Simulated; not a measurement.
# Ta2S4Sn2, PBE with spin-orbit coupling: a self-consistent calculation at fixed positions

Program: an electronic-structure code (development build), plane waves with its own PAW datasets. The cell is strained, with displaced atoms. It was generated, and needn't be a real material.

## Input

Lengths are in Å, energies in eV and positions fractional. Keys for the starting density, mixing and convergence are left out.

```yaml
crystal:
  lattice:
    - [1.687145, 2.925432, 0.001791]
    - [-1.688809, 2.926393, 0.000379]
    - [0.007445, 0.006607, 17.795396]
  atoms:
    - { symbol: Ta, position: [0.353612, 0.311088, 0.25253] }
    - { symbol: Ta, position: [0.678266, 0.638995, 0.74885] }
    - { symbol: S, position: [0.023473, 0.958147, 0.15803] }
    - { symbol: S, position: [0.995339, 0.030539, 0.661303] }
    - { symbol: S, position: [0.969188, 0.01088, 0.336199] }
    - { symbol: S, position: [0.00487, 0.014023, 0.839222] }
    - { symbol: Sn, position: [0.97208, 0.994962, 0.992877] }
    - { symbol: Sn, position: [0.991658, 0.971513, 0.493889] }
kpoints:
  mp_grid: { grid: [6, 6, 1], shift: [0.0, 0.0, 0.0] }
magnetization:
  noncollinear: true
  spin_orbit: true
scf:
  occupations: { method: fermi_dirac }
hamiltonian:
  pseudopotentials: { kind: paw_fr }
  xc: pbe
basis:
  ecutwfc: 420
```

## Result

- Free energy: -35577.1163 eV per cell, -4447.1395 eV per atom (its zero depends on the PAW datasets)
- Energy extrapolated to zero smearing: -35577.0649 eV per cell
- Valence electrons: 78
- k-points at the start of the run: 20
- Spin: spinor wavefunctions, with every site's spin moment under 0.01 μB

Electrons near each atom are the smooth valence density's integral over a sphere (radii in Å: Ta 1.40, S 1.32, Sn 1.40). The spheres may overlap, only waves up to 11 Å⁻¹ are summed, and the values aren't ionic charges.

| Atom | Electrons |
|---|---|
| Ta 1 | 11.26 |
| Ta 2 | 11.26 |
| S 3 | 5.38 |
| S 4 | 5.49 |
| S 5 | 5.58 |
| S 6 | 5.48 |
| Sn 7 | 12.07 |
| Sn 8 | 12.06 |

Long-wave Fourier components of the smooth valence density, as the integral over the cell of the density times exp(-iG·r), in electrons:

| h k l | d, Å | Re | Im |
|---|---|---|---|
| 0 0 1 | 17.795 | -0.10 | 0.09 |
| 0 0 2 | 8.898 | -7.49 | 2.17 |
| 0 0 3 | 5.932 | 0.75 | 0.19 |
| 0 0 4 | 4.449 | 29.0 | 2.84 |
| 0 0 5 | 3.559 | -1.59 | 0.29 |
| 0 0 6 | 2.966 | 13.0 | 4.84 |
| 1 1 0 | 2.926 | 19.5 | 2.99 |
| 0 1 0 | 2.925 | 19.1 | 0.38 |
| 1 0 0 | 2.924 | 19.0 | 2.58 |
| 1 1 1 | 2.888 | 12.3 | 0.49 |
| 1 1 -1 | 2.887 | -11.9 | -0.85 |
| 0 1 -1 | 2.886 | 9.74 | 1.07 |
| 0 1 1 | 2.886 | -9.27 | -2.09 |
| 1 0 1 | 2.885 | -10.4 | 1.64 |

This state isn't known to be the ground state.
